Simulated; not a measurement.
# I2Sr4N2, r2SCAN: a self-consistent calculation at fixed positions

Program: an electronic-structure code (development build), plane waves with its own PAW datasets. The cell is strained, with displaced atoms. It was generated, and needn't be a real material.

## Input

Lengths are in Å, energies in eV and positions fractional. Keys for the starting density, mixing and convergence are left out.

```yaml
crystal:
  lattice:
    - [5.969564, 3.181835, -0.027006]
    - [-2.042, 3.272153, 0.023191]
    - [-0.022089, -2.1428, 7.564228]
  atoms:
    - { symbol: I, position: [0.995566, 0.943004, 0.997767] }
    - { symbol: I, position: [0.501629, 0.477137, 0.999394] }
    - { symbol: Sr, position: [0.083136, 0.327607, 0.667532] }
    - { symbol: Sr, position: [0.588474, 0.826407, 0.665855] }
    - { symbol: Sr, position: [0.417706, 0.216299, 0.339014] }
    - { symbol: Sr, position: [0.884618, 0.626708, 0.306775] }
    - { symbol: "N", position: [0.247316, 0.709836, 0.51151] }
    - { symbol: "N", position: [0.769126, 0.231998, 0.497857] }
kpoints:
  mp_grid: { grid: [3, 5, 3], shift: [0.0, 0.0, 0.0] }
magnetization:
  spin_polarized: false
scf:
  occupations: { method: tetrahedron }
  lower_state_search: "off"
hamiltonian:
  pseudopotentials: { kind: paw }
  xc: r2scan
basis:
  ecutwfc: 500
```

## Result

- Free energy: -30055.3799 eV per cell, -3756.9225 eV per atom (its zero depends on the PAW datasets)
- Valence electrons: 84
- k-points at the start of the run: 23
- Spin: not polarised

Electrons near each atom are the smooth valence density's integral over a sphere (radii in Å: I 1.40, Sr 1.40, N 1.02). The spheres may overlap, only waves up to 11 Å⁻¹ are summed, and the values aren't ionic charges.

| Atom | Electrons |
|---|---|
| I 1 | 15.25 |
| I 2 | 15.25 |
| Sr 3 | 8.25 |
| Sr 4 | 8.18 |
| Sr 5 | 8.17 |
| Sr 6 | 8.15 |
| N 7 | 4.74 |
| N 8 | 4.78 |

Long-wave Fourier components of the smooth valence density, as its integral over the cell times exp(-iG·r), in electrons:

| h k l | d, Å | Re | Im |
|---|---|---|---|
| 0 0 1 | 7.571 | 5.00 | 0.15 |
| 1 0 0 | 6.668 | -0.13 | 2.13 |
| 1 0 -1 | 5.437 | -0.97 | 0.10 |
| 1 0 1 | 4.661 | 2.39 | 1.17 |
| 0 0 2 | 3.785 | 19.8 | -1.15 |
| 0 1 0 | 3.740 | -4.11 | 0.84 |
| 0 1 -1 | 3.719 | 2.00 | 1.36 |
| 1 0 -2 | 3.534 | -0.17 | 0.30 |
| 1 -1 0 | 3.413 | 15.9 | -3.22 |
| 2 0 0 | 3.334 | 22.5 | 1.67 |
| 1 -1 1 | 3.284 | 9.75 | -8.41 |
| 2 0 -1 | 3.241 | 9.00 | -1.35 |
| 1 1 -1 | 3.213 | 12.9 | 4.50 |
| 1 1 0 | 3.129 | 10.9 | 5.23 |

This state isn't known to be the ground state.
